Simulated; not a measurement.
# Sb2La4, r2SCAN: a self-consistent calculation at fixed positions

Program: an electronic-structure code (development build), plane waves with its own PAW datasets. The cell matches entry 2106121 of the Crystallography Open Database, at 1.015 times its volume per atom.

## Input

Lengths are in Å, energies in eV and positions fractional. Keys for the starting density, mixing and convergence are left out.

```yaml
crystal:
  lattice:
    - [0.0, 4.652422, 0.0]
    - [4.652422, 0.0, 0.0]
    - [2.326211, 2.326211, -9.094786]
  atoms:
    - { symbol: Sb, position: [0.1377, 0.1377, 0.7246] }
    - { symbol: Sb, position: [0.8623, 0.8623, 0.2754] }
    - { symbol: La, position: [0.5, 0.0, 0.0] }
    - { symbol: La, position: [0.0, 0.5, 0.0] }
    - { symbol: La, position: [0.3203, 0.3203, 0.3594] }
    - { symbol: La, position: [0.6797, 0.6797, 0.6406] }
kpoints:
  mp_grid: { grid: [4, 4, 2], shift: [0.0, 0.0, 0.0] }
magnetization:
  spin_polarized: false
scf:
  occupations: { method: fermi_dirac, width: 0.0413 }
  lower_state_search: "off"
hamiltonian:
  pseudopotentials: { kind: paw }
  xc: r2scan
basis:
  ecutwfc: 500
```

## Result

- Free energy: -38063.3499 eV per cell, -6343.8916 eV per atom (its zero depends on the PAW datasets)
- Energy extrapolated to zero smearing: -38063.3190 eV per cell
- Valence electrons: 74
- k-points at the start of the run: 14
- Spin: not polarised

Electrons near each atom are the smooth valence density's integral over a sphere (radii in Å: Sb 1.40, La 1.40). The spheres may overlap, only waves up to 11 Å⁻¹ are summed, and the values aren't ionic charges.

| Atom | Electrons |
|---|---|
| Sb 1 | 13.25 |
| Sb 2 | 13.25 |
| La 3 | 8.34 |
| La 4 | 8.34 |
| La 5 | 8.14 |
| La 6 | 8.14 |

Long-wave Fourier components of the smooth valence density, as its integral over the cell times exp(-iG·r), in electrons:

| h k l | d, Å | Re | Im |
|---|---|---|---|
| 0 0 1 | 9.095 | 2.68 | 0.00 |
| 0 0 2 | 4.547 | -11.3 | 0.00 |
| 0 1 0 | 4.507 | 9.37 | 0.00 |
| 0 1 1 | 4.507 | 9.37 | 0.00 |
| 1 0 0 | 4.507 | 9.37 | 0.00 |
| 1 0 1 | 4.507 | 9.37 | 0.00 |
| 0 1 2 | 3.691 | -7.53 | 0.00 |
| 0 1 -1 | 3.691 | -7.53 | 0.00 |
| 1 0 2 | 3.691 | -7.53 | 0.00 |
| 1 0 -1 | 3.691 | -7.53 | 0.00 |
| 1 1 1 | 3.290 | 19.3 | 0.00 |
| 1 -1 0 | 3.290 | 19.3 | 0.00 |
| 1 1 0 | 3.094 | -16.4 | 0.00 |
| 1 1 2 | 3.094 | -16.4 | 0.00 |

This state isn't known to be the ground state.
